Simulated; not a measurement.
# CoF2, B3LYP: a self-consistent calculation at fixed positions

Program: an electronic-structure code (development build), plane waves with its own PAW datasets. The cell is a known structure type with other elements put in, at an estimated volume. It was generated, and needn't be a real material.

## Input

Lengths are in Å, energies in eV and positions fractional. Keys for the starting density, mixing and convergence are left out.

```yaml
crystal:
  lattice:
    - [0.0, 2.49079, 2.49079]
    - [2.49079, 0.0, 2.49079]
    - [2.49079, 2.49079, 0.0]
  atoms:
    - { symbol: Co, position: [0.0, 0.0, 0.0], spin: 3.0 }
    - { symbol: F, position: [0.25, 0.25, 0.25] }
    - { symbol: F, position: [0.75, 0.75, 0.75] }
kpoints:
  mp_grid: { grid: [4, 4, 4], shift: [0, 0, 0] }
magnetization:
  spin_polarized: true
scf:
  occupations: { method: fermi_dirac, width: 0.0507 }
hamiltonian:
  pseudopotentials: { kind: paw }
  xc: b3lyp
basis:
  ecutwfc: 420
```

## Result

The hybrid ran on the mesh above. Its free energy and density were then corrected to a 6×6×6 mesh, by adding the change that a BLYP run showed between the two meshes.

- Free energy: -6754.9505 eV per cell, -2251.6502 eV per atom (its zero depends on the PAW datasets)
- Valence electrons: 31
- k-points at the start of the run: 8
- Spin: collinear
- Total spin moment of the cell: about 3.0 μB

Electrons near each atom are the smooth valence density's integral over a sphere (radii in Å: Co 1.39, F 0.96). The spheres may overlap, only waves up to 11 Å⁻¹ are summed, and the values aren't ionic charges. The spin moments are the program's own, from other spheres that don't overlap.

| Atom | Electrons | Spin moment, μB |
|---|---|---|
| Co 1 | 16.14 | 2.70 |
| F 2 | 6.78 | 0.10 |
| F 3 | 6.78 | 0.10 |

Long-wave Fourier components of the smooth valence density, as the integral over the cell of the density times exp(-iG·r), in electrons:

| h k l | d, Å | Re | Im |
|---|---|---|---|
| 0 0 1 | 2.876 | 12.2 | 0.00 |
| 0 1 0 | 2.876 | 12.2 | 0.00 |
| 1 0 0 | 2.876 | 12.2 | 0.00 |
| 1 1 1 | 2.876 | 12.2 | 0.00 |
| 0 1 1 | 2.491 | 1.43 | 0.00 |
| 1 0 1 | 2.491 | 1.43 | 0.00 |
| 1 1 0 | 2.491 | 1.43 | 0.00 |
| 0 1 -1 | 1.761 | 15.5 | 0.00 |
| 1 0 -1 | 1.761 | 15.5 | 0.00 |
| 1 1 2 | 1.761 | 15.5 | 0.00 |
| 1 -1 0 | 1.761 | 15.5 | 0.00 |
| 1 2 1 | 1.761 | 15.5 | 0.00 |
| 2 1 1 | 1.761 | 15.5 | 0.00 |
| 0 1 2 | 1.502 | 7.22 | 0.00 |

This state isn't known to be the ground state. The atoms' spin moments are those before the correction to the finer mesh. A hybrid can settle in a wrong state on a partly filled d or f shell, so these values are doubtful.
